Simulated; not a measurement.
# Se2Na2Mn2, PBE: a self-consistent calculation at fixed positions

Program: an electronic-structure code (development build), plane waves with its own PAW datasets. The cell is a known structure type with other elements put in, at an estimated volume. It was generated, and needn't be a real material.

## Input

Lengths are in Å, energies in eV and positions fractional. Keys for the starting density, mixing and convergence are left out.

```yaml
crystal:
  lattice:
    - [4.111426, 0.0, 0.0]
    - [0.0, 4.111426, 0.0]
    - [0.0, 0.0, 6.839006]
  atoms:
    - { symbol: Se, position: [0.25, 0.25, 0.723] }
    - { symbol: Se, position: [0.75, 0.75, 0.277] }
    - { symbol: Na, position: [0.25, 0.25, 0.151] }
    - { symbol: Na, position: [0.75, 0.75, 0.849] }
    - { symbol: Mn, position: [0.75, 0.25, 0.5], spin: 4.5, spin_axis: [0.22092, 0.7184, -0.65961] }
    - { symbol: Mn, position: [0.25, 0.75, 0.5], spin: 4.5, spin_axis: [0.41134, -0.22951, 0.88211] }
kpoints:
  mp_grid: { grid: [5, 5, 3], shift: [0.0, 0.0, 0.0] }
magnetization:
  noncollinear: true
  spin_orbit: false
scf:
  occupations: { method: gaussian, width: 0.0166 }
hamiltonian:
  pseudopotentials: { kind: paw }
  xc: pbe
basis:
  ecutwfc: 420
```

## Result

- Free energy: -21711.1671 eV per cell, -3618.5279 eV per atom (its zero depends on the PAW datasets)
- Energy extrapolated to zero smearing: -21711.1668 eV per cell
- Valence electrons: 80
- k-points at the start of the run: 12
- Spin: spinor wavefunctions
- Total spin moment of the cell: about (3.4, 2.6, 1.2) μB

Electrons near each atom are the smooth valence density's integral over a sphere (radii in Å: Se 1.40, Na 1.40, Mn 1.40). The spheres may overlap, only waves up to 11 Å⁻¹ are summed, and the values aren't ionic charges. The spin moments are the program's own, under a smooth weight round each atom that overlaps its neighbours', so an atom can show some of a neighbour's spin and they needn't add up to the total.

| Atom | Electrons | Spin moment (x, y, z), μB |
|---|---|---|
| Se 1 | 15.19 | 0.04, 0.03, 0.01 |
| Se 2 | 15.19 | 0.04, 0.03, 0.01 |
| Na 3 | 8.36 | -0.01, 0.00, 0.00 |
| Na 4 | 8.36 | -0.01, 0.00, 0.00 |
| Mn 5 | 14.36 | 1.25, 2.44, -1.54 |
| Mn 6 | 14.36 | 1.76, -0.11, 2.60 |

Long-wave Fourier components of the smooth valence density, as its integral over the cell times exp(-iG·r), in electrons:

| h k l | d, Å | Re | Im |
|---|---|---|---|
| 0 0 1 | 6.839 | -23.0 | 0.00 |
| 0 1 1 | 3.524 | 12.1 | 0.00 |
| 0 1 -1 | 3.524 | -12.1 | 0.00 |
| 1 0 1 | 3.524 | 12.1 | 0.00 |
| 1 0 -1 | 3.524 | -12.1 | 0.00 |
| 0 0 2 | 3.420 | -4.46 | 0.00 |
| 1 1 0 | 2.907 | -14.2 | 0.00 |
| 1 -1 0 | 2.907 | 14.2 | 0.00 |
| 1 1 1 | 2.675 | -23.3 | 0.00 |
| 1 1 -1 | 2.675 | -23.3 | 0.00 |
| 1 -1 1 | 2.675 | 23.3 | 0.00 |
| 1 -1 -1 | 2.675 | 23.3 | 0.00 |
| 0 1 2 | 2.629 | -18.3 | 0.00 |
| 0 1 -2 | 2.629 | 18.3 | 0.00 |

This state isn't known to be the ground state.
